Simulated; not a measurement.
# LiF3OH, r2SCAN: a self-consistent calculation at fixed positions

Program: an electronic-structure code (development build), plane waves with its own PAW datasets. The system is an isolated atom, molecule or cluster in a periodic box.

## Input

Lengths are in Å, energies in eV and positions fractional. Keys for the starting density, mixing and convergence are left out.

```yaml
crystal:
  lattice:
    - [14.843047, 0.0, 0.0]
    - [0.0, 14.843047, 0.0]
    - [0.0, 0.0, 14.843047]
  atoms:
    - { symbol: Li, position: [0.5, 0.5, 0.5] }
    - { symbol: F, position: [0.616914905, 0.5, 0.5] }
    - { symbol: F, position: [0.5, 0.616914905, 0.5] }
    - { symbol: F, position: [0.383085095, 0.5, 0.5] }
    - { symbol: O, position: [0.5, 0.370947475, 0.5] }
    - { symbol: H, position: [0.5, 0.343325115, 0.559287017] }
kpoints:
  mp_grid: { grid: [1, 1, 1], shift: [0.0, 0.0, 0.0] }
magnetization:
  spin_polarized: false
scf:
  occupations: { method: fermi_dirac }
  lower_state_search: "off"
hamiltonian:
  pseudopotentials: { kind: paw }
  xc: r2scan
total_charge: 1
basis:
  ecutwfc: 500
```

## Result

- Free energy: -3197.4126 eV per cell, -532.9021 eV per atom (its zero depends on the PAW datasets)
- Energy extrapolated to zero smearing: -3197.1458 eV per cell
- Valence electrons: 30
- k-points at the start of the run: 1
- Spin: not polarised

Electrons near each atom are the smooth valence density's integral over a sphere (radii in Å: Li 1.40, F 0.96, O 0.95, H 0.66). The spheres may overlap, only waves up to 11 Å⁻¹ are summed, and the values aren't ionic charges.

| Atom | Electrons |
|---|---|
| Li 1 | 4.95 |
| F 2 | 6.33 |
| F 3 | 6.31 |
| F 4 | 6.33 |
| O 5 | 5.39 |
| H 6 | 1.01 |

Long-wave Fourier components of the smooth valence density, as its integral over the cell times exp(-iG·r), in electrons:

| h k l | d, Å | Re | Im |
|---|---|---|---|
| 0 0 1 | 14.843 | -29.6 | 0.21 |
| 0 1 0 | 14.843 | -25.8 | -0.18 |
| 1 0 0 | 14.843 | -26.1 | 0.00 |
| 0 1 1 | 10.496 | 25.6 | 0.01 |
| 0 1 -1 | 10.496 | 25.3 | 0.26 |
| 1 0 1 | 10.496 | 25.7 | -0.21 |
| 1 0 -1 | 10.496 | 25.7 | 0.21 |
| 1 1 0 | 10.496 | 21.9 | 0.16 |
| 1 -1 0 | 10.496 | 21.9 | -0.16 |
| 1 1 1 | 8.570 | -21.8 | 0.00 |
| 1 1 -1 | 8.570 | -21.5 | -0.24 |
| 1 -1 1 | 8.570 | -21.5 | 0.24 |
| 1 -1 -1 | 8.570 | -21.8 | 0.00 |
| 0 0 2 | 7.421 | 28.4 | -0.39 |

This state isn't known to be the ground state.
